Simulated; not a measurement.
# Mo2Co6, r2SCAN: a self-consistent calculation at fixed positions

Program: an electronic-structure code (development build), plane waves with its own PAW datasets. The cell is strained, with displaced atoms. It was generated, and needn't be a real material.

## Input

Lengths are in Å, energies in eV and positions fractional. Keys for the starting density, mixing and convergence are left out.

```yaml
crystal:
  lattice:
    - [4.988696, 0.015206, 0.0024]
    - [-2.481179, 4.320742, -0.063354]
    - [0.001926, -0.057596, 4.068774]
  atoms:
    - { symbol: Mo, position: [0.338014, 0.683035, 0.247307] }
    - { symbol: Mo, position: [0.746022, 0.373882, 0.73131] }
    - { symbol: Co, position: [0.826381, 0.682295, 0.314082] }
    - { symbol: Co, position: [0.157193, 0.865873, 0.696627] }
    - { symbol: Co, position: [0.314978, 0.156472, 0.260634] }
    - { symbol: Co, position: [0.230611, 0.315528, 0.737] }
    - { symbol: Co, position: [0.805615, 0.151231, 0.247831] }
    - { symbol: Co, position: [0.655831, 0.824315, 0.790645] }
kpoints:
  mp_grid: { grid: [4, 4, 5], shift: [0.0, 0.5, 0.5] }
magnetization:
  spin_polarized: false
scf:
  occupations: { method: fermi_dirac, width: 0.0983 }
  lower_state_search: "off"
hamiltonian:
  pseudopotentials: { kind: paw }
  xc: r2scan
basis:
  ecutwfc: 500
```

## Result

- Free energy: -40720.3200 eV per cell, -5090.0400 eV per atom (its zero depends on the PAW datasets)
- Energy extrapolated to zero smearing: -40720.1798 eV per cell
- Valence electrons: 130
- k-points at the start of the run: 40
- Spin: not polarised

Electrons near each atom are the smooth valence density's integral over a sphere (radii in Å: Mo 1.40, Co 1.39). The spheres may overlap, only waves up to 11 Å⁻¹ are summed, and the values aren't ionic charges.

| Atom | Electrons |
|---|---|
| Mo 1 | 13.16 |
| Mo 2 | 13.16 |
| Co 3 | 17.77 |
| Co 4 | 17.88 |
| Co 5 | 17.53 |
| Co 6 | 17.55 |
| Co 7 | 17.50 |
| Co 8 | 17.46 |

Long-wave Fourier components of the smooth valence density, as its integral over the cell times exp(-iG·r), in electrons:

| h k l | d, Å | Re | Im |
|---|---|---|---|
| 1 0 0 | 4.333 | 1.90 | 0.26 |
| 0 1 0 | 4.327 | 9.54 | 1.91 |
| 1 -1 0 | 4.311 | 11.7 | -4.54 |
| 0 0 1 | 4.067 | -9.66 | -0.20 |
| 0 1 -1 | 3.007 | 7.38 | 0.92 |
| 1 0 -1 | 2.986 | -14.9 | 2.23 |
| 1 -1 1 | 2.981 | -4.31 | 17.7 |
| 1 0 1 | 2.946 | 2.71 | 3.08 |
| 1 -1 -1 | 2.936 | 1.79 | 5.83 |
| 0 1 1 | 2.922 | -4.80 | -5.82 |
| 1 1 0 | 2.504 | -11.9 | -3.23 |
| 2 -1 0 | 2.494 | -15.5 | -20.1 |
| 1 -2 0 | 2.491 | -6.81 | -0.41 |
| 2 0 0 | 2.167 | -45.6 | 5.26 |

This state isn't known to be the ground state.
